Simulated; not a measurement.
# Os4S8, LDA: a self-consistent calculation at fixed positions

Program: an electronic-structure code (development build), plane waves with its own PAW datasets. The cell is disordered. It was generated, and needn't be a real material.

## Input

Lengths are in Å, energies in eV and positions fractional. Keys for the starting density, mixing and convergence are left out.

```yaml
crystal:
  lattice:
    - [6.526138, -0.139898, 0.609662]
    - [0.075161, 5.226709, 0.120015]
    - [-0.130213, -0.23412, 5.668003]
  atoms:
    - { symbol: Os, position: [0.617859, 0.814788, 0.929771] }
    - { symbol: Os, position: [0.966284, 0.615021, 0.446766] }
    - { symbol: Os, position: [0.776962, 0.103734, 0.472754] }
    - { symbol: Os, position: [0.037296, 0.927931, 0.858249] }
    - { symbol: S, position: [0.251991, 0.239584, 0.106548] }
    - { symbol: S, position: [0.540564, 0.486915, 0.401626] }
    - { symbol: S, position: [0.670285, 0.308231, 0.893114] }
    - { symbol: S, position: [0.363469, 0.480472, 0.776711] }
    - { symbol: S, position: [0.013792, 0.429552, 0.867899] }
    - { symbol: S, position: [0.167184, 0.202477, 0.509162] }
    - { symbol: S, position: [0.416151, 0.88772, 0.535712] }
    - { symbol: S, position: [0.273362, 0.782321, 0.176419] }
kpoints:
  mp_grid: { grid: [3, 4, 3], shift: [0.0, 0.0, 0.0] }
magnetization:
  spin_polarized: false
scf:
  occupations: { method: fermi_dirac, width: 0.0707 }
  lower_state_search: "off"
hamiltonian:
  pseudopotentials: { kind: paw }
  xc: lda
basis:
  ecutwfc: 420
```

## Result

- Free energy: -51415.7952 eV per cell, -4284.6496 eV per atom (its zero depends on the PAW datasets)
- Energy extrapolated to zero smearing: -51415.7024 eV per cell
- Valence electrons: 112
- k-points at the start of the run: 19
- Spin: not polarised

Electrons near each atom are the smooth valence density's integral over a sphere (radii in Å: Os 1.40, S 1.32). The spheres may overlap, only waves up to 11 Å⁻¹ are summed, and the values aren't ionic charges.

| Atom | Electrons |
|---|---|
| Os 1 | 14.52 |
| Os 2 | 14.50 |
| Os 3 | 14.49 |
| Os 4 | 14.63 |
| S 5 | 5.41 |
| S 6 | 5.27 |
| S 7 | 5.31 |
| S 8 | 5.55 |
| S 9 | 5.49 |
| S 10 | 5.52 |
| S 11 | 5.40 |
| S 12 | 5.40 |

Long-wave Fourier components of the smooth valence density, as the integral over the cell of the density times exp(-iG·r), in electrons:

| h k l | d, Å | Re | Im |
|---|---|---|---|
| 1 0 0 | 6.540 | 11.2 | 7.77 |
| 0 0 1 | 5.659 | -5.05 | 11.9 |
| 0 1 0 | 5.228 | 8.87 | 9.97 |
| 1 0 1 | 4.438 | -11.1 | -4.40 |
| 1 0 -1 | 4.137 | -6.60 | -8.94 |
| 1 -1 0 | 4.090 | 1.14 | 5.80 |
| 1 1 0 | 4.076 | 1.05 | 5.27 |
| 0 1 -1 | 3.876 | 8.43 | 2.23 |
| 0 1 1 | 3.805 | 2.53 | 14.6 |
| 1 -1 1 | 3.412 | 11.0 | 10.4 |
| 1 1 1 | 3.355 | -0.55 | -4.91 |
| 2 0 0 | 3.270 | 7.04 | -7.45 |
| 1 1 -1 | 3.262 | -1.22 | -12.7 |
| 1 -1 -1 | 3.227 | 16.2 | -5.36 |

This state isn't known to be the ground state.
